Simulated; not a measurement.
# S8Tl4Au2P2, PBE: a self-consistent calculation at fixed positions

Program: an electronic-structure code (development build), plane waves with its own PAW datasets. The cell is a crystal's, with a point defect. It was generated, and needn't be a real material.

## Input

Lengths are in Å, energies in eV and positions fractional. Keys for the starting density, mixing and convergence are left out.

```yaml
crystal:
  lattice:
    - [6.746736, 0.040716, -0.029724]
    - [0.042039, 6.627929, -0.124836]
    - [-0.685297, -0.175577, 9.039193]
  atoms:
    - { symbol: S, position: [0.908221, 0.479661, 0.235605] }
    - { symbol: S, position: [0.132912, 0.962564, 0.754395] }
    - { symbol: S, position: [0.138079, 0.524501, 0.769153] }
    - { symbol: S, position: [0.912525, 0.979922, 0.221729] }
    - { symbol: Tl, position: [0.445697, 0.265722, 0.164844] }
    - { symbol: Tl, position: [0.596047, 0.716684, 0.853043] }
    - { symbol: S, position: [0.284878, 0.258786, 0.520796] }
    - { symbol: S, position: [0.726179, 0.742236, 0.496726] }
    - { symbol: Au, position: [0.963551, 0.514692, 0.994062] }
    - { symbol: Au, position: [0.991407, 0.010124, 0.001967] }
    - { symbol: P, position: [0.318183, 0.216609, 0.733543] }
    - { symbol: P, position: [0.691359, 0.748322, 0.266168] }
    - { symbol: Tl, position: [0.792882, 0.260794, 0.553262] }
    - { symbol: S, position: [0.199975, 0.741761, 0.429506] }
    - { symbol: S, position: [0.572718, 0.292062, 0.846351] }
    - { symbol: Tl, position: [0.43762, 0.790788, 0.162798] }
kpoints:
  mp_grid: { grid: [3, 3, 2], shift: [0.5, 0.0, 0.5] }
magnetization:
  spin_polarized: false
scf:
  occupations: { method: fermi_dirac }
  lower_state_search: "off"
hamiltonian:
  pseudopotentials: { kind: paw }
  xc: pbe
basis:
  ecutwfc: 420
```

## Result

- Free energy: -80797.2317 eV per cell, -5049.8270 eV per atom (its zero depends on the PAW datasets)
- Energy extrapolated to zero smearing: -80797.1082 eV per cell
- Valence electrons: 148
- k-points at the start of the run: 9
- Spin: not polarised

Electrons near each atom are the smooth valence density's integral over a sphere (radii in Å: S 1.32, Tl 1.40, Au 1.40, P 1.39). The spheres may overlap, only waves up to 11 Å⁻¹ are summed, and the values aren't ionic charges.

| Atom | Electrons |
|---|---|
| S 1 | 5.31 |
| S 2 | 5.30 |
| S 3 | 5.21 |
| S 4 | 5.54 |
| Tl 5 | 11.14 |
| Tl 6 | 11.18 |
| S 7 | 5.43 |
| S 8 | 5.26 |
| Au 9 | 17.89 |
| Au 10 | 17.96 |
| P 11 | 5.40 |
| P 12 | 5.80 |
| Tl 13 | 11.12 |
| S 14 | 4.85 |
| S 15 | 5.48 |
| Tl 16 | 11.81 |

Long-wave Fourier components of the smooth valence density, as the integral over the cell of the density times exp(-iG·r), in electrons:

| h k l | d, Å | Re | Im |
|---|---|---|---|
| 0 0 1 | 9.031 | 32.5 | -3.72 |
| 1 0 0 | 6.725 | 14.0 | 9.14 |
| 0 1 0 | 6.624 | -2.74 | 2.28 |
| 1 0 -1 | 5.612 | 12.9 | -5.02 |
| 0 1 -1 | 5.440 | -6.43 | 14.0 |
| 0 1 1 | 5.248 | 6.57 | 5.34 |
| 1 0 1 | 5.199 | 14.8 | 5.04 |
| 1 1 0 | 4.742 | -1.49 | -8.93 |
| 1 -1 0 | 4.697 | 4.19 | -2.79 |
| 0 0 2 | 4.516 | 13.7 | -7.52 |
| 1 1 -1 | 4.350 | -6.89 | -5.22 |
| 1 -1 -1 | 4.217 | 6.92 | -4.87 |
| 1 -1 1 | 4.119 | 6.55 | 1.03 |
| 1 1 1 | 4.061 | -1.28 | -2.46 |

This state isn't known to be the ground state.
